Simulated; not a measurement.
# I8, a composed functional: a self-consistent calculation at fixed positions

Program: an electronic-structure code (development build), plane waves with its own PAW datasets. The cell is a known structure type with other elements put in, at an estimated volume, with no exact symmetry. It was generated, and needn't be a real material.

## Input

Lengths are in Å, energies in eV and positions fractional. Keys for the starting density, mixing and convergence are left out.

```yaml
crystal:
  lattice:
    - [6.32645279, -0.08059033, 0.00034532]
    - [-2.95354827, 7.64896373, 4.62377715]
    - [1.01705506, -3.89286339, 4.61771995]
  atoms:
    - { symbol: I, position: [0.017503, 0.17586, 0.865138] }
    - { symbol: I, position: [0.982162, 0.824791, 0.21021] }
    - { symbol: I, position: [0.300256, 0.174872, 0.177606] }
    - { symbol: I, position: [0.765915, 0.883694, 0.83292] }
    - { symbol: I, position: [0.275187, 0.44243, 0.724846] }
    - { symbol: I, position: [0.710843, 0.543139, 0.240641] }
    - { symbol: I, position: [0.223657, 0.818056, 0.469407] }
    - { symbol: I, position: [0.737293, 0.176889, 0.510936] }
kpoints:
  mp_grid: { grid: [3, 2, 3], shift: [0.5, 0.0, 0.0] }
magnetization:
  spin_polarized: true
scf:
  occupations: { method: fermi_dirac, width: 0.1162 }
hamiltonian:
  pseudopotentials: { kind: paw }
  xc:
    exchange: { pbe: { weight: 1.0, kappa: 0.548, mu: 0.2548 } }
    correlation: { lda: 1.0 }
basis:
  ecutwfc: 420
```

## Result

- Free energy: -60757.9069 eV per cell, -7594.7384 eV per atom (its zero depends on the PAW datasets)
- Energy extrapolated to zero smearing: -60757.8761 eV per cell
- Valence electrons: 136
- k-points at the start of the run: 10
- Spin: collinear, with every site's spin moment under 0.01 μB

Electrons near each atom are the smooth valence density's integral over a sphere (radii in Å: I 1.40). The spheres may overlap, only waves up to 11 Å⁻¹ are summed, and the values aren't ionic charges.

| Atom | Electrons |
|---|---|
| I 1 | 15.07 |
| I 2 | 15.20 |
| I 3 | 15.07 |
| I 4 | 15.18 |
| I 5 | 15.11 |
| I 6 | 15.07 |
| I 7 | 15.25 |
| I 8 | 15.07 |

Long-wave Fourier components of the smooth valence density, as its integral over the cell times exp(-iG·r), in electrons:

| h k l | d, Å | Re | Im |
|---|---|---|---|
| 0 1 0 | 8.802 | 16.6 | -4.81 |
| 0 0 1 | 5.961 | -3.56 | -5.42 |
| 1 0 0 | 5.943 | 21.0 | 0.64 |
| 1 -1 0 | 5.798 | 25.3 | -3.07 |
| 0 1 -1 | 5.326 | -11.0 | -6.54 |
| 1 -1 1 | 4.693 | -21.8 | 4.53 |
| 0 1 1 | 4.620 | 16.1 | -2.94 |
| 1 0 1 | 4.483 | 11.6 | 5.39 |
| 0 2 0 | 4.401 | -16.8 | 3.81 |
| 1 1 0 | 4.357 | 9.12 | 11.6 |
| 1 -2 0 | 4.188 | -26.8 | 2.87 |
| 1 0 -1 | 3.979 | 6.98 | 0.18 |
| 1 -2 1 | 3.868 | 29.2 | 11.7 |
| 0 2 -1 | 3.830 | 19.8 | -11.9 |

This state isn't known to be the ground state.
